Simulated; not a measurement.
# Ir5Eu, PBE: a self-consistent calculation at fixed positions

Program: an electronic-structure code (development build), plane waves with its own PAW datasets. The cell is a known structure type with other elements put in, then strained and with its atoms displaced. It was generated, and needn't be a real material.

## Input

Lengths are in Å, energies in eV and positions fractional. Keys for the starting density, mixing and convergence are left out.

```yaml
crystal:
  lattice:
    - [2.651683, 4.395841, 0.048686]
    - [-2.500728, 4.308687, -0.04296]
    - [0.073765, 0.002661, 4.120036]
  atoms:
    - { symbol: Ir, position: [0.494431, 0.501811, 0.495533] }
    - { symbol: Ir, position: [0.496439, 0.000363, 0.501243] }
    - { symbol: Ir, position: [0.998908, 0.49758, 0.494188] }
    - { symbol: Eu, position: [0.001164, 0.99683, 0.00422] }
    - { symbol: Ir, position: [0.338644, 0.332506, 0.995614] }
    - { symbol: Ir, position: [0.663066, 0.664888, 0.992679] }
kpoints:
  mp_grid: { grid: [4, 4, 5], shift: [0.0, 0.0, 0.5] }
magnetization:
  spin_polarized: false
scf:
  occupations: { method: fermi_dirac, width: 0.0136 }
  lower_state_search: "off"
hamiltonian:
  pseudopotentials: { kind: paw }
  xc: pbe
basis:
  ecutwfc: 420
```

## Result

- Free energy: -68435.9763 eV per cell, -11405.9960 eV per atom (its zero depends on the PAW datasets)
- Energy extrapolated to zero smearing: -68435.9659 eV per cell
- Valence electrons: 102
- k-points at the start of the run: 42
- Spin: not polarised

Electrons near each atom are the smooth valence density's integral over a sphere (radii in Å: Ir 1.40, Eu 1.40). The spheres may overlap, only waves up to 11 Å⁻¹ are summed, and the values aren't ionic charges.

| Atom | Electrons |
|---|---|
| Ir 1 | 16.69 |
| Ir 2 | 16.65 |
| Ir 3 | 16.51 |
| Eu 4 | 14.94 |
| Ir 5 | 16.56 |
| Ir 6 | 16.53 |

Long-wave Fourier components of the smooth valence density, as its integral over the cell times exp(-iG·r), in electrons:

| h k l | d, Å | Re | Im |
|---|---|---|---|
| 1 0 0 | 4.498 | -14.2 | -0.69 |
| 0 1 0 | 4.365 | -13.5 | 0.07 |
| 1 1 0 | 4.350 | -12.7 | -0.12 |
| 0 0 1 | 4.118 | -0.36 | -0.11 |
| 1 0 1 | 3.086 | 9.15 | -0.33 |
| 0 1 -1 | 3.042 | 9.77 | 0.07 |
| 1 1 1 | 2.991 | 10.2 | -0.32 |
| 1 0 -1 | 2.991 | 9.22 | 1.28 |
| 1 1 -1 | 2.990 | 9.90 | 0.88 |
| 0 1 1 | 2.952 | 9.20 | 0.26 |
| 1 -1 0 | 2.574 | 16.3 | -0.20 |
| 2 1 0 | 2.565 | 16.3 | -0.38 |
| 1 2 0 | 2.491 | 15.7 | 0.48 |
| 2 0 0 | 2.249 | 21.3 | 0.85 |

This state isn't known to be the ground state.
